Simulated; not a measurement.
# Sr3Li4Sb4, r2SCAN: a self-consistent calculation at fixed positions

Program: an electronic-structure code (development build), plane waves with its own PAW datasets. The cell is a crystal's, with a point defect. It was generated, and needn't be a real material.

## Input

Lengths are in Å, energies in eV and positions fractional. Keys for the starting density, mixing and convergence are left out.

```yaml
crystal:
  lattice:
    - [7.91135, 0.081636, 0.010518]
    - [0.048881, 4.706613, -0.05783]
    - [0.011056, -0.101516, 8.285525]
  atoms:
    - { symbol: Sr, position: [0.999783, 0.223818, 0.288373] }
    - { symbol: Sr, position: [0.498979, 0.741634, 0.779059] }
    - { symbol: Sr, position: [0.502251, 0.260865, 0.20912] }
    - { symbol: Li, position: [0.328713, 0.753449, 0.401897] }
    - { symbol: Li, position: [0.14557, 0.262598, 0.913842] }
    - { symbol: Li, position: [0.839944, 0.72205, 0.088461] }
    - { symbol: Li, position: [0.660743, 0.285302, 0.56887] }
    - { symbol: Sb, position: [0.260464, 0.245079, 0.620812] }
    - { symbol: Sb, position: [0.24478, 0.77166, 0.084518] }
    - { symbol: Sb, position: [0.759084, 0.268656, 0.916274] }
    - { symbol: Sb, position: [0.720033, 0.774784, 0.417303] }
kpoints:
  mp_grid: { grid: [3, 4, 2], shift: [0.5, 0.5, 0.0] }
magnetization:
  spin_polarized: false
scf:
  occupations: { method: fermi_dirac, width: 0.0138 }
  lower_state_search: "off"
hamiltonian:
  pseudopotentials: { kind: paw }
  xc: r2scan
basis:
  ecutwfc: 500
```

## Result

- Free energy: -37490.9431 eV per cell, -3408.2676 eV per atom (its zero depends on the PAW datasets)
- Energy extrapolated to zero smearing: -37490.9396 eV per cell
- Valence electrons: 102
- k-points at the start of the run: 12
- Spin: not polarised

Electrons near each atom are the smooth valence density's integral over a sphere (radii in Å: Sr 1.40, Li 1.40, Sb 1.40). The spheres may overlap, only waves up to 11 Å⁻¹ are summed, and the values aren't ionic charges.

| Atom | Electrons |
|---|---|
| Sr 1 | 8.02 |
| Sr 2 | 8.06 |
| Sr 3 | 8.07 |
| Li 4 | 2.65 |
| Li 5 | 2.67 |
| Li 6 | 2.68 |
| Li 7 | 2.71 |
| Sb 8 | 13.14 |
| Sb 9 | 13.25 |
| Sb 10 | 13.19 |
| Sb 11 | 13.22 |

Long-wave Fourier components of the smooth valence density, as its integral over the cell times exp(-iG·r), in electrons:

| h k l | d, Å | Re | Im |
|---|---|---|---|
| 0 0 1 | 8.284 | 3.56 | -6.12 |
| 1 0 0 | 7.910 | -10.5 | -0.09 |
| 1 0 1 | 5.729 | 5.36 | -8.11 |
| 1 0 -1 | 5.712 | 0.83 | 4.82 |
| 0 1 0 | 4.705 | 1.71 | -6.76 |
| 0 0 2 | 4.142 | 4.45 | 0.79 |
| 0 1 -1 | 4.135 | -12.6 | 2.68 |
| 1 1 0 | 4.081 | 1.82 | -9.80 |
| 0 1 1 | 4.048 | 8.40 | -3.44 |
| 1 -1 0 | 4.007 | 0.84 | 5.50 |
| 2 0 0 | 3.955 | -28.1 | -2.40 |
| 1 1 -1 | 3.690 | 22.5 | 2.41 |
| 1 0 2 | 3.674 | -26.6 | 7.81 |
| 1 0 -2 | 3.665 | 35.8 | 2.66 |

This state isn't known to be the ground state.
